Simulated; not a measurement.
# Ag6Sb2, PBE: a self-consistent calculation at fixed positions

Program: an electronic-structure code (development build), plane waves with its own PAW datasets. The cell is strained, with displaced atoms. It was generated, and needn't be a real material.

## Input

Lengths are in Å, energies in eV and positions fractional. Keys for the starting density, mixing and convergence are left out.

```yaml
crystal:
  lattice:
    - [6.001311, 0.050279, -0.053741]
    - [0.04071, 4.862838, 0.035419]
    - [-0.047012, 0.038268, 5.251208]
  atoms:
    - { symbol: Ag, position: [0.257193, 0.992034, 0.845112] }
    - { symbol: Ag, position: [0.760568, 0.981051, 0.84186] }
    - { symbol: Ag, position: [0.753291, 0.476646, 0.160554] }
    - { symbol: Ag, position: [0.242534, 0.493881, 0.175432] }
    - { symbol: Sb, position: [0.009755, 0.996912, 0.359367] }
    - { symbol: Sb, position: [0.50553, 0.489979, 0.66251] }
    - { symbol: Ag, position: [0.004418, 0.524098, 0.639464] }
    - { symbol: Ag, position: [0.50641, 0.010372, 0.36087] }
kpoints:
  mp_grid: { grid: [3, 4, 4], shift: [0.5, 0.0, 0.5] }
magnetization:
  spin_polarized: false
scf:
  occupations: { method: cold, width: 0.0261 }
  lower_state_search: "off"
hamiltonian:
  pseudopotentials: { kind: paw }
  xc: pbe
basis:
  ecutwfc: 420
```

## Result

- Free energy: -58511.7015 eV per cell, -7313.9627 eV per atom (its zero depends on the PAW datasets)
- Energy extrapolated to zero smearing: -58511.7013 eV per cell
- Valence electrons: 144
- k-points at the start of the run: 24
- Spin: not polarised

Electrons near each atom are the smooth valence density's integral over a sphere (radii in Å: Ag 1.40, Sb 1.40). The spheres may overlap, only waves up to 11 Å⁻¹ are summed, and the values aren't ionic charges.

| Atom | Electrons |
|---|---|
| Ag 1 | 18.04 |
| Ag 2 | 18.05 |
| Ag 3 | 18.05 |
| Ag 4 | 18.05 |
| Sb 5 | 13.13 |
| Sb 6 | 13.10 |
| Ag 7 | 18.12 |
| Ag 8 | 18.08 |

Long-wave Fourier components of the smooth valence density, as its integral over the cell times exp(-iG·r), in electrons:

| h k l | d, Å | Re | Im |
|---|---|---|---|
| 1 0 0 | 6.000 | 1.49 | -0.13 |
| 0 0 1 | 5.250 | -0.84 | -0.22 |
| 0 1 0 | 4.862 | 0.22 | 0.61 |
| 1 0 -1 | 3.987 | 0.34 | -3.64 |
| 1 0 1 | 3.916 | -1.40 | 5.76 |
| 1 1 0 | 3.809 | -7.92 | 4.04 |
| 1 -1 0 | 3.747 | -9.30 | -3.99 |
| 0 1 1 | 3.594 | -5.37 | 9.28 |
| 0 1 -1 | 3.541 | 6.36 | -10.4 |
| 1 1 1 | 3.083 | 5.15 | -3.58 |
| 1 1 -1 | 3.083 | 6.61 | -3.39 |
| 1 -1 -1 | 3.083 | 3.51 | -2.77 |
| 1 -1 1 | 3.017 | 7.22 | 4.49 |
| 2 0 0 | 3.000 | -7.46 | -1.26 |

This state isn't known to be the ground state.
